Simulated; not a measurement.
# Fe2, PBE: a self-consistent calculation at fixed positions

Program: an electronic-structure code (development build), plane waves with its own PAW datasets. The cell is a known structure type with other elements put in, at an estimated volume. It was generated, and needn't be a real material.

## Input

Lengths are in Å, energies in eV and positions fractional. Keys for the starting density, mixing and convergence are left out.

```yaml
crystal:
  lattice:
    - [2.54245239, 0.0, 0.0]
    - [0.0, 2.54245239, 0.0]
    - [0.0, 0.0, 3.59557066]
  atoms:
    - { symbol: Fe, position: [0.0, 0.0, 0.0], spin: 2.24, spin_axis: [0.28969, -0.01546, -0.957] }
    - { symbol: Fe, position: [0.5, 0.5, 0.5], spin: 2.24, spin_axis: [0.54404, 0.49267, 0.67919] }
kpoints:
  mp_grid: { grid: [7, 7, 5], shift: [0.0, 0.0, 0.5] }
magnetization:
  noncollinear: true
  spin_orbit: false
scf:
  occupations: { method: fermi_dirac }
hamiltonian:
  pseudopotentials: { kind: paw }
  xc: pbe
basis:
  ecutwfc: 420
```

## Result

The moments were held by a constraint that the input above leaves out: spin_locking {"lock_directions": true}.

- Free energy: -8960.7470 eV per cell, -4480.3735 eV per atom (its zero depends on the PAW datasets)
- Energy extrapolated to zero smearing: -8960.7022 eV per cell
- Valence electrons: 32
- k-points at the start of the run: 30
- Spin: spinor wavefunctions
- Total spin moment of the cell: about (1.6, 0.9, -0.5) μB

Electrons near each atom are the smooth valence density's integral over a sphere (radii in Å: Fe 1.40). The spheres may overlap, only waves up to 11 Å⁻¹ are summed, and the values aren't ionic charges. The spin moments are the program's own, under a smooth weight round each atom that overlaps its neighbours', so an atom can show some of a neighbour's spin and they needn't add up to the total.

| Atom | Electrons | Spin moment (x, y, z), μB |
|---|---|---|
| Fe 1 | 15.95 | 0.55, -0.01, -1.74 |
| Fe 2 | 15.95 | 1.01, 0.90, 1.22 |

Long-wave Fourier components of the smooth valence density, as its integral over the cell times exp(-iG·r), in electrons:

| h k l | d, Å | Re | Im |
|---|---|---|---|
| 0 1 1 | 2.076 | 17.3 | 0.00 |
| 0 1 -1 | 2.076 | 17.3 | 0.00 |
| 1 0 1 | 2.076 | 17.3 | 0.00 |
| 1 0 -1 | 2.076 | 17.3 | 0.00 |
| 0 0 2 | 1.798 | 14.9 | 0.00 |
| 1 1 0 | 1.798 | 14.9 | 0.00 |
| 1 -1 0 | 1.798 | 14.9 | 0.00 |
| 1 1 2 | 1.271 | 8.96 | 0.00 |
| 1 1 -2 | 1.271 | 8.96 | 0.00 |
| 1 -1 2 | 1.271 | 8.96 | 0.00 |
| 1 -1 -2 | 1.271 | 8.96 | 0.00 |
| 0 2 0 | 1.271 | 8.99 | 0.00 |
| 2 0 0 | 1.271 | 8.99 | 0.00 |
| 0 1 3 | 1.084 | 6.21 | 0.00 |
